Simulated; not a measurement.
# Pb2Al4Se8, a composed functional: a self-consistent calculation at fixed positions

Program: an electronic-structure code (development build), plane waves with its own PAW datasets. The cell is a known structure type with other elements put in, at an estimated volume. It was generated, and needn't be a real material.

## Input

Lengths are in Å, energies in eV and positions fractional. Keys for the starting density, mixing and convergence are left out.

```yaml
crystal:
  lattice:
    - [-10.424686, 0.0, 0.0]
    - [0.0, 0.0, 6.248896]
    - [0.0, 5.690562, 3.124448]
  atoms:
    - { symbol: Pb, position: [0.75, 0.9704, 0.0598] }
    - { symbol: Pb, position: [0.25, 0.0302, 0.9402] }
    - { symbol: Al, position: [0.9459, 0.361, 0.3434] }
    - { symbol: Al, position: [0.0541, 0.7044, 0.6566] }
    - { symbol: Al, position: [0.5541, 0.361, 0.3434] }
    - { symbol: Al, position: [0.4459, 0.7044, 0.6566] }
    - { symbol: Se, position: [0.9436, 0.9969, 0.3816] }
    - { symbol: Se, position: [0.0564, 0.3785, 0.6184] }
    - { symbol: Se, position: [0.5564, 0.9969, 0.3816] }
    - { symbol: Se, position: [0.4436, 0.3785, 0.6184] }
    - { symbol: Se, position: [0.0, 0.6412, 0.0] }
    - { symbol: Se, position: [0.5, 0.6412, 0.0] }
    - { symbol: Se, position: [0.75, 0.4678, 0.3698] }
    - { symbol: Se, position: [0.25, 0.8376, 0.6302] }
kpoints:
  mp_grid: { grid: [2, 4, 3], shift: [0.0, 0.5, 0.0] }
magnetization:
  spin_polarized: false
scf:
  occupations: { method: fermi_dirac }
  lower_state_search: "off"
hamiltonian:
  pseudopotentials: { kind: paw }
  xc: { exchange: r2scan, correlation: pbe }
basis:
  ecutwfc: 500
```

## Result

- Free energy: -69828.6518 eV per cell, -4987.7608 eV per atom (its zero depends on the PAW datasets)
- Energy extrapolated to zero smearing: -69828.6518 eV per cell
- Valence electrons: 168
- k-points at the start of the run: 12
- Spin: not polarised

Electrons near each atom are the smooth valence density's integral over a sphere (radii in Å: Pb 1.40, Al 1.40, Se 1.40). The spheres may overlap, only waves up to 11 Å⁻¹ are summed, and the values aren't ionic charges.

| Atom | Electrons |
|---|---|
| Pb 1 | 11.77 |
| Pb 2 | 11.77 |
| Al 3 | 3.19 |
| Al 4 | 3.19 |
| Al 5 | 3.19 |
| Al 6 | 3.19 |
| Se 7 | 15.44 |
| Se 8 | 15.44 |
| Se 9 | 15.44 |
| Se 10 | 15.44 |
| Se 11 | 15.48 |
| Se 12 | 15.48 |
| Se 13 | 15.47 |
| Se 14 | 15.47 |

Long-wave Fourier components of the smooth valence density, as the integral over the cell of the density times exp(-iG·r), in electrons:

| h k l | d, Å | Re | Im |
|---|---|---|---|
| 0 0 1 | 5.691 | -16.0 | 0.00 |
| 0 1 0 | 5.478 | 2.03 | 12.8 |
| 0 1 1 | 5.478 | 2.03 | 12.8 |
| 2 0 0 | 5.212 | 25.8 | 0.00 |
| 1 0 1 | 4.995 | 42.5 | 0.00 |
| 1 0 -1 | 4.995 | -42.5 | 0.00 |
| 1 1 0 | 4.849 | 5.44 | -4.54 |
| 1 1 1 | 4.849 | -5.44 | 4.54 |
| 1 -1 0 | 4.849 | -5.44 | -4.54 |
| 1 -1 -1 | 4.849 | 5.44 | 4.54 |
| 2 0 1 | 3.844 | -4.24 | 0.00 |
| 2 0 -1 | 3.844 | -4.24 | 0.00 |
| 2 1 0 | 3.776 | -23.9 | -1.26 |
| 2 1 1 | 3.776 | -23.9 | -1.26 |

This state isn't known to be the ground state.
